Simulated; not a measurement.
# Sb4Nb2Ba2PdO3, PBE: a self-consistent calculation at fixed positions

Program: an electronic-structure code (development build), plane waves with its own PAW datasets. The cell is a stack of two films. It was generated, and needn't be a real material.

## Input

Lengths are in Å, energies in eV and positions fractional. Keys for the starting density, mixing and convergence are left out.

```yaml
crystal:
  lattice:
    - [7.57293, 0.164791, -0.055033]
    - [1.056392, 3.591287, -0.086299]
    - [-0.071074, -0.208602, 9.944568]
  atoms:
    - { symbol: Sb, position: [0.032581, 0.70833, 0.147995] }
    - { symbol: Sb, position: [0.991515, 0.332901, 0.407645] }
    - { symbol: Nb, position: [0.730104, 0.329974, 0.219705] }
    - { symbol: Nb, position: [0.287544, 0.623385, 0.325303] }
    - { symbol: Sb, position: [0.609133, 0.930128, 0.415752] }
    - { symbol: Sb, position: [0.418159, 0.070129, 0.104254] }
    - { symbol: Ba, position: [0.57338, 0.587587, 0.647412] }
    - { symbol: Ba, position: [0.106064, 0.300364, 0.772615] }
    - { symbol: Pd, position: [0.762067, 0.975729, 0.935808] }
    - { symbol: O, position: [0.845745, 0.967961, 0.731487] }
    - { symbol: O, position: [0.241676, 0.790369, 0.566937] }
    - { symbol: O, position: [0.482881, 0.153449, 0.874698] }
kpoints:
  mp_grid: { grid: [3, 5, 2], shift: [0.0, 0.5, 0.5] }
magnetization:
  spin_polarized: false
scf:
  occupations: { method: fermi_dirac, width: 0.0412 }
  lower_state_search: "off"
hamiltonian:
  pseudopotentials: { kind: paw }
  xc: pbe
basis:
  ecutwfc: 420
```

## Result

- Free energy: -55616.6659 eV per cell, -4634.7222 eV per atom (its zero depends on the PAW datasets)
- Energy extrapolated to zero smearing: -55616.6475 eV per cell
- Valence electrons: 142
- k-points at the start of the run: 15
- Spin: not polarised

Electrons near each atom are the smooth valence density's integral over a sphere (radii in Å: Sb 1.40, Nb 1.40, Ba 1.40, Pd 1.40, O 0.95). The spheres may overlap, only waves up to 11 Å⁻¹ are summed, and the values aren't ionic charges.

| Atom | Electrons |
|---|---|
| Sb 1 | 13.27 |
| Sb 2 | 13.15 |
| Nb 3 | 11.28 |
| Nb 4 | 11.23 |
| Sb 5 | 13.36 |
| Sb 6 | 13.01 |
| Ba 7 | 7.52 |
| Ba 8 | 7.38 |
| Pd 9 | 17.17 |
| O 10 | 5.54 |
| O 11 | 5.50 |
| O 12 | 5.49 |

Long-wave Fourier components of the smooth valence density, as its integral over the cell times exp(-iG·r), in electrons:

| h k l | d, Å | Re | Im |
|---|---|---|---|
| 0 0 1 | 9.937 | 2.20 | -22.4 |
| 1 0 0 | 7.219 | -1.40 | 13.7 |
| 1 0 -1 | 5.844 | 5.25 | 10.4 |
| 1 0 1 | 5.837 | -7.94 | 7.51 |
| 0 0 2 | 4.968 | -3.98 | 9.37 |
| 1 0 -2 | 4.095 | 5.22 | 3.65 |
| 1 0 2 | 4.090 | -20.7 | 4.99 |
| 1 1 0 | 3.668 | -9.67 | 18.2 |
| 2 0 0 | 3.609 | 0.67 | -3.51 |
| 0 1 0 | 3.565 | 17.6 | 1.40 |
| 1 1 -1 | 3.492 | -5.78 | 24.7 |
| 0 1 -1 | 3.402 | 15.4 | -16.4 |
| 2 0 -1 | 3.394 | -3.49 | 19.2 |
| 1 1 1 | 3.392 | -8.89 | 24.7 |

This state isn't known to be the ground state.
